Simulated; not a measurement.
# K2ScF6Na, a composed functional: a self-consistent calculation at fixed positions

Program: an electronic-structure code (development build), plane waves with its own PAW datasets. The cell is strained, with displaced atoms. It was generated, and needn't be a real material.

## Input

Lengths are in Å, energies in eV and positions fractional. Keys for the starting density, mixing and convergence are left out.

```yaml
crystal:
  lattice:
    - [0.175433, 4.38456, 4.11667]
    - [4.323554, 0.15451, 4.137593]
    - [4.465147, 4.547076, 0.012917]
  atoms:
    - { symbol: K, position: [0.258523, 0.233916, 0.23779] }
    - { symbol: K, position: [0.741413, 0.740321, 0.766477] }
    - { symbol: Sc, position: [0.999303, 0.998073, 0.013548] }
    - { symbol: F, position: [0.760052, 0.254928, 0.235176] }
    - { symbol: F, position: [0.251515, 0.749388, 0.250041] }
    - { symbol: F, position: [0.209988, 0.767209, 0.766978] }
    - { symbol: F, position: [0.805268, 0.198214, 0.774478] }
    - { symbol: F, position: [0.20828, 0.228591, 0.770222] }
    - { symbol: F, position: [0.758745, 0.766894, 0.262923] }
    - { symbol: Na, position: [0.516497, 0.504807, 0.500919] }
kpoints:
  mp_grid: { grid: [4, 4, 4], shift: [0.0, 0.5, 0.5] }
magnetization:
  spin_polarized: false
scf:
  occupations: { method: cold, width: 0.0963 }
  lower_state_search: "off"
hamiltonian:
  pseudopotentials: { kind: paw }
  xc: { exchange: { rpbe: 0.31, pbe: 0.69 }, correlation: pbe }
basis:
  ecutwfc: 420
```

## Result

- Free energy: -11572.1997 eV per cell, -1157.2200 eV per atom (its zero depends on the PAW datasets)
- Energy extrapolated to zero smearing: -11572.1997 eV per cell
- Valence electrons: 80
- k-points at the start of the run: 32
- Spin: not polarised

Electrons near each atom are the smooth valence density's integral over a sphere (radii in Å: K 1.40, Sc 1.40, F 0.96, Na 1.40). The spheres may overlap, only waves up to 11 Å⁻¹ are summed, and the values aren't ionic charges.

| Atom | Electrons |
|---|---|
| K 1 | 7.81 |
| K 2 | 7.81 |
| Sc 3 | 10.63 |
| F 4 | 6.72 |
| F 5 | 6.71 |
| F 6 | 6.72 |
| F 7 | 6.75 |
| F 8 | 6.78 |
| F 9 | 6.76 |
| Na 10 | 8.51 |

Long-wave Fourier components of the smooth valence density, as its integral over the cell times exp(-iG·r), in electrons:

| h k l | d, Å | Re | Im |
|---|---|---|---|
| 1 1 1 | 5.051 | 4.14 | 0.39 |
| 0 0 1 | 5.030 | 4.51 | -0.85 |
| 0 1 0 | 4.826 | 5.00 | 0.75 |
| 1 0 0 | 4.794 | 6.14 | 0.83 |
| 1 0 1 | 4.380 | 15.8 | 2.98 |
| 0 1 1 | 4.298 | 15.2 | -0.79 |
| 1 1 0 | 4.121 | 15.6 | -3.18 |
| 1 1 2 | 3.186 | 12.2 | -0.66 |
| 0 1 -1 | 3.005 | 12.7 | -3.20 |
| 2 1 1 | 2.998 | 13.2 | 1.58 |
| 1 2 1 | 2.987 | 12.4 | 1.10 |
| 1 0 -1 | 2.962 | 12.4 | -4.38 |
| 1 -1 0 | 2.962 | 13.3 | 1.40 |
| 2 1 2 | 2.675 | 0.33 | 1.89 |

This state isn't known to be the ground state.
